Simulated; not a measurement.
# Tl3Sm3Mg3Zn, r2SCAN: a self-consistent calculation at fixed positions

Program: an electronic-structure code (development build), plane waves with its own PAW datasets. The cell is a crystal's, with a point defect. It was generated, and needn't be a real material.

## Input

Lengths are in Å, energies in eV and positions fractional. Keys for the starting density, mixing and convergence are left out.

```yaml
crystal:
  lattice:
    - [3.795843, 6.752313, -0.090037]
    - [-3.781852, 6.744235, 0.040446]
    - [-0.079963, -0.017546, 4.651116]
  atoms:
    - { symbol: Tl, position: [0.320888, 0.33444, 0.491998] }
    - { symbol: Tl, position: [0.660024, 0.688356, 0.509383] }
    - { symbol: Tl, position: [0.017444, 0.97346, 0.980266] }
    - { symbol: Sm, position: [0.606766, 0.402223, 0.994179] }
    - { symbol: Sm, position: [0.413877, 0.992765, 0.002408] }
    - { symbol: Sm, position: [0.011951, 0.561814, 0.023688] }
    - { symbol: Mg, position: [0.250938, 0.739031, 0.519774] }
    - { symbol: Mg, position: [0.783365, 0.983866, 0.514393] }
    - { symbol: Mg, position: [0.98533, 0.254571, 0.491409] }
    - { symbol: Zn, position: [0.013441, 0.248379, 0.950551] }
kpoints:
  mp_grid: { grid: [3, 3, 4], shift: [0.5, 0.0, 0.5] }
magnetization:
  spin_polarized: false
scf:
  occupations: { method: fermi_dirac }
  lower_state_search: standard
hamiltonian:
  pseudopotentials: { kind: paw }
  xc: r2scan
basis:
  ecutwfc: 500
```

## Result

- Free energy: -68239.2033 eV per cell, -6823.9203 eV per atom (its zero depends on the PAW datasets)
- Energy extrapolated to zero smearing: -68238.9589 eV per cell
- Valence electrons: 129
- k-points at the start of the run: 18
- Spin: not polarised

Electrons near each atom are the smooth valence density's integral over a sphere (radii in Å: Tl 1.40, Sm 1.40, Mg 1.40, Zn 1.40). The spheres may overlap, only waves up to 11 Å⁻¹ are summed, and the values aren't ionic charges.

| Atom | Electrons |
|---|---|
| Tl 1 | 11.50 |
| Tl 2 | 11.51 |
| Tl 3 | 11.83 |
| Sm 4 | 13.70 |
| Sm 5 | 13.74 |
| Sm 6 | 13.82 |
| Mg 7 | 8.94 |
| Mg 8 | 8.92 |
| Mg 9 | 9.31 |
| Zn 10 | 12.39 |

Long-wave Fourier components of the smooth valence density, as its integral over the cell times exp(-iG·r), in electrons:

| h k l | d, Å | Re | Im |
|---|---|---|---|
| 1 1 0 | 6.748 | -1.96 | -12.0 |
| 1 0 0 | 6.611 | 13.4 | -1.74 |
| 0 1 0 | 6.600 | -0.91 | -9.66 |
| 0 0 1 | 4.649 | 10.5 | 4.29 |
| 2 1 0 | 3.871 | 6.35 | 0.04 |
| 1 2 0 | 3.865 | -3.16 | -3.30 |
| 1 0 -1 | 3.864 | 10.5 | -3.37 |
| 0 1 1 | 3.849 | 2.74 | -7.87 |
| 1 1 -1 | 3.842 | -2.02 | -14.7 |
| 1 1 1 | 3.815 | 4.11 | -7.18 |
| 1 -1 0 | 3.787 | 3.65 | 6.77 |
| 0 1 -1 | 3.754 | 0.14 | -13.2 |
| 1 0 1 | 3.744 | 9.06 | 0.41 |
| 2 2 0 | 3.374 | 5.02 | 4.19 |

This state isn't known to be the ground state.
